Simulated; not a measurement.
# Te2CuAs2O8, PBEsol: a self-consistent calculation at fixed positions

Program: an electronic-structure code (development build), plane waves with its own PAW datasets. The cell is a known structure type with other elements put in, at an estimated volume. It was generated, and needn't be a real material.

## Input

Lengths are in Å, energies in eV and positions fractional. Keys for the starting density, mixing and convergence are left out.

```yaml
crystal:
  lattice:
    - [5.519245, 0.0, 0.0]
    - [0.510568, 7.301408, 0.0]
    - [-2.199262, -1.910765, 4.953756]
  atoms:
    - { symbol: Te, position: [0.2332, 0.1855, 0.742] }
    - { symbol: Te, position: [0.7668, 0.8145, 0.258] }
    - { symbol: Cu, position: [0.5, 0.5, 0.5] }
    - { symbol: As, position: [0.8607, 0.2785, 0.136] }
    - { symbol: As, position: [0.1393, 0.7215, 0.864] }
    - { symbol: O, position: [0.18, 0.342, 0.123] }
    - { symbol: O, position: [0.82, 0.658, 0.877] }
    - { symbol: O, position: [0.892, 0.116, 0.339] }
    - { symbol: O, position: [0.108, 0.884, 0.661] }
    - { symbol: O, position: [0.65, 0.163, 0.755] }
    - { symbol: O, position: [0.35, 0.837, 0.245] }
    - { symbol: O, position: [0.748, 0.527, 0.283] }
    - { symbol: O, position: [0.252, 0.473, 0.717] }
kpoints:
  mp_grid: { grid: [4, 3, 4], shift: [0.0, 0.5, 0.0] }
magnetization:
  spin_polarized: false
scf:
  occupations: { method: fermi_dirac }
  lower_state_search: "off"
hamiltonian:
  pseudopotentials: { kind: paw }
  xc: pbesol
basis:
  ecutwfc: 420
```

## Result

- Free energy: -34491.5651 eV per cell, -2653.1973 eV per atom (its zero depends on the PAW datasets)
- Energy extrapolated to zero smearing: -34491.4974 eV per cell
- Valence electrons: 129
- k-points at the start of the run: 26
- Spin: not polarised

Electrons near each atom are the smooth valence density's integral over a sphere (radii in Å: Te 1.40, Cu 1.40, As 1.40, O 0.95). The spheres may overlap, only waves up to 11 Å⁻¹ are summed, and the values aren't ionic charges.

| Atom | Electrons |
|---|---|
| Te 1 | 13.89 |
| Te 2 | 13.89 |
| Cu 3 | 18.15 |
| As 4 | 14.70 |
| As 5 | 14.70 |
| O 6 | 5.59 |
| O 7 | 5.59 |
| O 8 | 5.63 |
| O 9 | 5.63 |
| O 10 | 5.52 |
| O 11 | 5.52 |
| O 12 | 5.61 |
| O 13 | 5.61 |

Long-wave Fourier components of the smooth valence density, as its integral over the cell times exp(-iG·r), in electrons:

| h k l | d, Å | Re | Im |
|---|---|---|---|
| 0 1 0 | 6.812 | -14.7 | 0.00 |
| 1 0 0 | 5.083 | 8.11 | 0.00 |
| 0 0 1 | 4.954 | -1.84 | 0.00 |
| 0 1 -1 | 4.940 | 4.22 | 0.00 |
| 1 0 -1 | 4.520 | -13.1 | 0.00 |
| 1 1 -1 | 4.316 | 3.55 | 0.00 |
| 1 -1 0 | 4.236 | 16.7 | 0.00 |
| 1 1 0 | 3.930 | 13.6 | 0.00 |
| 0 1 1 | 3.458 | 8.74 | 0.00 |
| 0 2 -1 | 3.444 | -56.9 | 0.00 |
| 0 2 0 | 3.406 | -16.6 | 0.00 |
| 1 -1 -1 | 3.384 | -45.1 | 0.00 |
| 1 2 -1 | 3.139 | 17.2 | 0.00 |
| 1 -1 1 | 3.076 | -6.99 | 0.00 |

This state isn't known to be the ground state.
